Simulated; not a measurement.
# ScTe, PBE: a self-consistent calculation at fixed positions

Program: an electronic-structure code (development build), plane waves with its own PAW datasets. The cell is a known structure type with other elements put in, then strained and with its atoms displaced. It was generated, and needn't be a real material.

## Input

Lengths are in Å, energies in eV and positions fractional. Keys for the starting density, mixing and convergence are left out.

```yaml
crystal:
  lattice:
    - [0.008266, 3.021312, 3.054092]
    - [3.09268, -0.027857, 3.090216]
    - [3.032114, 2.99687, 0.032709]
  atoms:
    - { symbol: Sc, position: [0.011293, 0.994659, 0.981248] }
    - { symbol: Te, position: [0.506642, 0.477547, 0.50314] }
kpoints:
  mp_grid: { grid: [5, 5, 5], shift: [0.5, 0.0, 0.5] }
magnetization:
  spin_polarized: false
scf:
  occupations: { method: fermi_dirac }
  lower_state_search: "off"
hamiltonian:
  pseudopotentials: { kind: paw }
  xc: pbe
basis:
  ecutwfc: 420
```

## Result

- Free energy: -9117.8886 eV per cell, -4558.9443 eV per atom (its zero depends on the PAW datasets)
- Energy extrapolated to zero smearing: -9117.8537 eV per cell
- Valence electrons: 27
- k-points at the start of the run: 63
- Spin: not polarised

Electrons near each atom are the smooth valence density's integral over a sphere (radii in Å: Sc 1.40, Te 1.40). The spheres may overlap, only waves up to 11 Å⁻¹ are summed, and the values aren't ionic charges.

| Atom | Electrons |
|---|---|
| Sc 1 | 9.39 |
| Te 2 | 14.21 |

Long-wave Fourier components of the smooth valence density, as its integral over the cell times exp(-iG·r), in electrons:

| h k l | d, Å | Re | Im |
|---|---|---|---|
| 0 1 0 | 3.564 | -3.52 | -1.29 |
| 1 1 1 | 3.521 | -3.58 | -0.28 |
| 1 0 0 | 3.509 | -3.59 | -0.06 |
| 0 0 1 | 3.471 | -3.60 | 1.06 |
| 0 1 1 | 3.057 | 15.8 | 2.12 |
| 1 1 0 | 3.055 | 15.8 | 0.69 |
| 1 0 1 | 3.023 | 15.7 | -0.28 |
| 1 2 1 | 2.186 | 11.1 | 1.99 |
| 1 -1 0 | 2.168 | 11.1 | -1.68 |
| 0 1 -1 | 2.150 | 11.0 | 0.67 |
| 2 1 1 | 2.148 | 11.1 | 0.29 |
| 1 0 -1 | 2.137 | 10.9 | -0.99 |
| 1 1 2 | 2.131 | 10.9 | 1.27 |
| 0 2 1 | 1.862 | -1.52 | -0.73 |

This state isn't known to be the ground state.
